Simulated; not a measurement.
# OCa, r2SCAN: a self-consistent calculation at fixed positions

Program: an electronic-structure code (development build), plane waves with its own PAW datasets. The cell is a known structure type with other elements put in, at an estimated volume. It was generated, and needn't be a real material.

## Input

Lengths are in Å, energies in eV and positions fractional. Keys for the starting density, mixing and convergence are left out.

```yaml
crystal:
  lattice:
    - [0.0, 2.597193, 2.597193]
    - [2.597193, 0.0, 2.597193]
    - [2.597193, 2.597193, 0.0]
  atoms:
    - { symbol: O, position: [0.5, 0.5, 0.5] }
    - { symbol: Ca, position: [0.0, 0.0, 0.0] }
kpoints:
  mp_grid: { grid: [6, 6, 6], shift: [0.0, 0.0, 0.0] }
magnetization:
  spin_polarized: false
scf:
  occupations: { method: methfessel_paxton, width: 0.201 }
  lower_state_search: "off"
hamiltonian:
  pseudopotentials: { kind: paw }
  xc: r2scan
basis:
  ecutwfc: 500
```

## Result

- Free energy: -2393.6121 eV per cell, -1196.8060 eV per atom (its zero depends on the PAW datasets)
- Energy extrapolated to zero smearing: -2393.6121 eV per cell
- Valence electrons: 16
- k-points at the start of the run: 16
- Spin: not polarised

Electrons near each atom are the smooth valence density's integral over a sphere (radii in Å: O 0.95, Ca 1.40). The spheres may overlap, only waves up to 11 Å⁻¹ are summed, and the values aren't ionic charges.

| Atom | Electrons |
|---|---|
| O 1 | 5.59 |
| Ca 2 | 8.36 |

Long-wave Fourier components of the smooth valence density, as its integral over the cell times exp(-iG·r), in electrons:

| h k l | d, Å | Re | Im |
|---|---|---|---|
| 0 1 0 | 2.999 | 1.01 | 0.00 |
| 1 0 0 | 2.999 | 1.01 | 0.00 |
| 1 1 1 | 2.999 | 1.01 | 0.00 |
| 0 0 1 | 2.999 | 1.01 | 0.00 |
| 0 1 1 | 2.597 | 9.06 | 0.00 |
| 1 0 1 | 2.597 | 9.06 | 0.00 |
| 1 1 0 | 2.597 | 9.06 | 0.00 |
| 1 2 1 | 1.837 | 5.68 | 0.00 |
| 1 -1 0 | 1.837 | 5.68 | 0.00 |
| 2 1 1 | 1.837 | 5.68 | 0.00 |
| 0 1 -1 | 1.837 | 5.68 | 0.00 |
| 1 0 -1 | 1.837 | 5.68 | 0.00 |
| 1 1 2 | 1.837 | 5.68 | 0.00 |
| 0 2 1 | 1.566 | 0.36 | 0.00 |

This state isn't known to be the ground state.
